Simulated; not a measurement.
# PdI2Cs2Os4, PBE: a self-consistent calculation at fixed positions

Program: an electronic-structure code (development build), plane waves with its own PAW datasets. The cell is a known structure type with other elements put in, then strained and with its atoms displaced. It was generated, and needn't be a real material.

## Input

Lengths are in Å, energies in eV and positions fractional. Keys for the starting density, mixing and convergence are left out.

```yaml
crystal:
  lattice:
    - [-3.996758, 4.009156, 4.280209]
    - [4.011604, -4.004913, 4.290118]
    - [3.976913, 3.985068, -4.276245]
  atoms:
    - { symbol: Pd, position: [0.012981, 0.015007, 0.010934] }
    - { symbol: I, position: [0.350552, 0.352242, 0.001689] }
    - { symbol: I, position: [0.634315, 0.64089, 0.979081] }
    - { symbol: Cs, position: [0.752779, 0.250722, 0.503573] }
    - { symbol: Cs, position: [0.239889, 0.745555, 0.485188] }
    - { symbol: Os, position: [0.197873, 0.201575, 0.396774] }
    - { symbol: Os, position: [0.196057, 0.786555, 0.992973] }
    - { symbol: Os, position: [0.795318, 0.789132, 0.593779] }
    - { symbol: Os, position: [0.799851, 0.207948, 0.008569] }
kpoints:
  mp_grid: { grid: [3, 3, 3], shift: [0.0, 0.5, 0.0] }
magnetization:
  spin_polarized: false
scf:
  occupations: { method: fermi_dirac }
  lower_state_search: "off"
hamiltonian:
  pseudopotentials: { kind: paw }
  xc: pbe
basis:
  ecutwfc: 420
```

## Result

- Free energy: -78854.7484 eV per cell, -8761.6387 eV per atom (its zero depends on the PAW datasets)
- Energy extrapolated to zero smearing: -78854.3367 eV per cell
- Valence electrons: 134
- k-points at the start of the run: 14
- Spin: not polarised

Electrons near each atom are the smooth valence density's integral over a sphere (radii in Å: Pd 1.40, I 1.40, Cs 1.40, Os 1.40). The spheres may overlap, only waves up to 11 Å⁻¹ are summed, and the values aren't ionic charges.

| Atom | Electrons |
|---|---|
| Pd 1 | 18.26 |
| I 2 | 15.07 |
| I 3 | 15.06 |
| Cs 4 | 6.71 |
| Cs 5 | 6.71 |
| Os 6 | 14.69 |
| Os 7 | 14.51 |
| Os 8 | 14.49 |
| Os 9 | 14.54 |

Long-wave Fourier components of the smooth valence density, as its integral over the cell times exp(-iG·r), in electrons:

| h k l | d, Å | Re | Im |
|---|---|---|---|
| 0 1 0 | 5.854 | 11.9 | -1.54 |
| 1 0 0 | 5.849 | 15.2 | -1.84 |
| 0 1 -1 | 5.843 | 16.4 | 0.41 |
| 1 0 -1 | 5.833 | 15.4 | 0.07 |
| 1 -1 0 | 5.665 | 35.8 | 0.68 |
| 0 0 1 | 5.637 | 36.4 | -0.57 |
| 1 1 -1 | 4.285 | 43.9 | -0.28 |
| 1 -1 1 | 3.997 | 10.7 | 1.53 |
| 1 -1 -1 | 3.994 | 8.78 | 0.79 |
| 0 2 -1 | 3.420 | 16.1 | -1.58 |
| 1 1 0 | 3.417 | 18.3 | -2.54 |
| 2 0 -1 | 3.415 | 17.5 | -1.58 |
| 1 1 -2 | 3.406 | 16.3 | 0.60 |
| 1 -2 0 | 3.307 | -10.8 | 1.40 |

This state isn't known to be the ground state.
